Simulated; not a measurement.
# P6Zn6Pr2, PBE: a self-consistent calculation at fixed positions

Program: an electronic-structure code (development build), plane waves with its own PAW datasets. The cell is strained, with displaced atoms. It was generated, and needn't be a real material.

## Input

Lengths are in Å, energies in eV and positions fractional. Keys for the starting density, mixing and convergence are left out.

```yaml
crystal:
  lattice:
    - [2.094842, 3.645681, -0.013785]
    - [-2.048687, 3.619033, -0.037674]
    - [0.117975, -0.146724, 20.370217]
  atoms:
    - { symbol: P, position: [0.333945, 0.320421, 0.586329] }
    - { symbol: P, position: [0.710071, 0.646298, 0.083648] }
    - { symbol: P, position: [0.332352, 0.373685, 0.916053] }
    - { symbol: P, position: [0.669897, 0.656037, 0.416174] }
    - { symbol: Zn, position: [0.342388, 0.330917, 0.125735] }
    - { symbol: Zn, position: [0.685409, 0.695933, 0.636897] }
    - { symbol: Zn, position: [0.35225, 0.306359, 0.371152] }
    - { symbol: Zn, position: [0.672316, 0.657028, 0.870031] }
    - { symbol: Zn, position: [0.318948, 0.361945, 0.751204] }
    - { symbol: Zn, position: [0.652813, 0.693708, 0.250299] }
    - { symbol: P, position: [0.366701, 0.293491, 0.247909] }
    - { symbol: P, position: [0.697585, 0.673774, 0.746151] }
    - { symbol: Pr, position: [0.008977, 0.96762, 0.00071] }
    - { symbol: Pr, position: [0.021248, 0.94203, 0.499609] }
kpoints:
  mp_grid: { grid: [5, 5, 1], shift: [0.5, 0.5, 0.5] }
magnetization:
  spin_polarized: false
scf:
  occupations: { method: fermi_dirac }
  lower_state_search: "off"
hamiltonian:
  pseudopotentials: { kind: paw }
  xc: pbe
basis:
  ecutwfc: 420
```

## Result

- Free energy: -38323.8153 eV per cell, -2737.4154 eV per atom (its zero depends on the PAW datasets)
- Energy extrapolated to zero smearing: -38323.3361 eV per cell
- Valence electrons: 128
- k-points at the start of the run: 13
- Spin: not polarised

Electrons near each atom are the smooth valence density's integral over a sphere (radii in Å: P 1.39, Zn 1.40, Pr 1.40). The spheres may overlap, only waves up to 11 Å⁻¹ are summed, and the values aren't ionic charges.

| Atom | Electrons |
|---|---|
| P 1 | 4.47 |
| P 2 | 4.54 |
| P 3 | 4.52 |
| P 4 | 4.52 |
| Zn 5 | 11.18 |
| Zn 6 | 11.30 |
| Zn 7 | 11.15 |
| Zn 8 | 11.12 |
| Zn 9 | 11.27 |
| Zn 10 | 11.32 |
| P 11 | 4.69 |
| P 12 | 4.72 |
| Pr 13 | 10.42 |
| Pr 14 | 10.39 |

Long-wave Fourier components of the smooth valence density, as its integral over the cell times exp(-iG·r), in electrons:

| h k l | d, Å | Re | Im |
|---|---|---|---|
| 0 0 1 | 20.368 | 0.60 | 0.60 |
| 0 0 2 | 10.184 | -2.63 | -0.16 |
| 0 0 3 | 6.789 | 1.44 | -2.17 |
| 0 0 4 | 5.092 | -1.69 | 1.13 |
| 0 0 5 | 4.074 | -2.29 | -2.62 |
| 1 1 0 | 3.632 | -23.8 | 5.66 |
| 1 0 0 | 3.619 | -20.6 | 0.19 |
| 1 1 -1 | 3.584 | -3.35 | -0.43 |
| 0 1 0 | 3.579 | -19.1 | 5.03 |
| 1 1 1 | 3.567 | 7.84 | -1.36 |
| 1 0 1 | 3.565 | -6.63 | 3.81 |
| 1 0 -1 | 3.561 | 7.12 | -3.21 |
| 0 1 -1 | 3.535 | 6.08 | 2.78 |
| 0 1 1 | 3.515 | -11.7 | -4.74 |

This state isn't known to be the ground state.
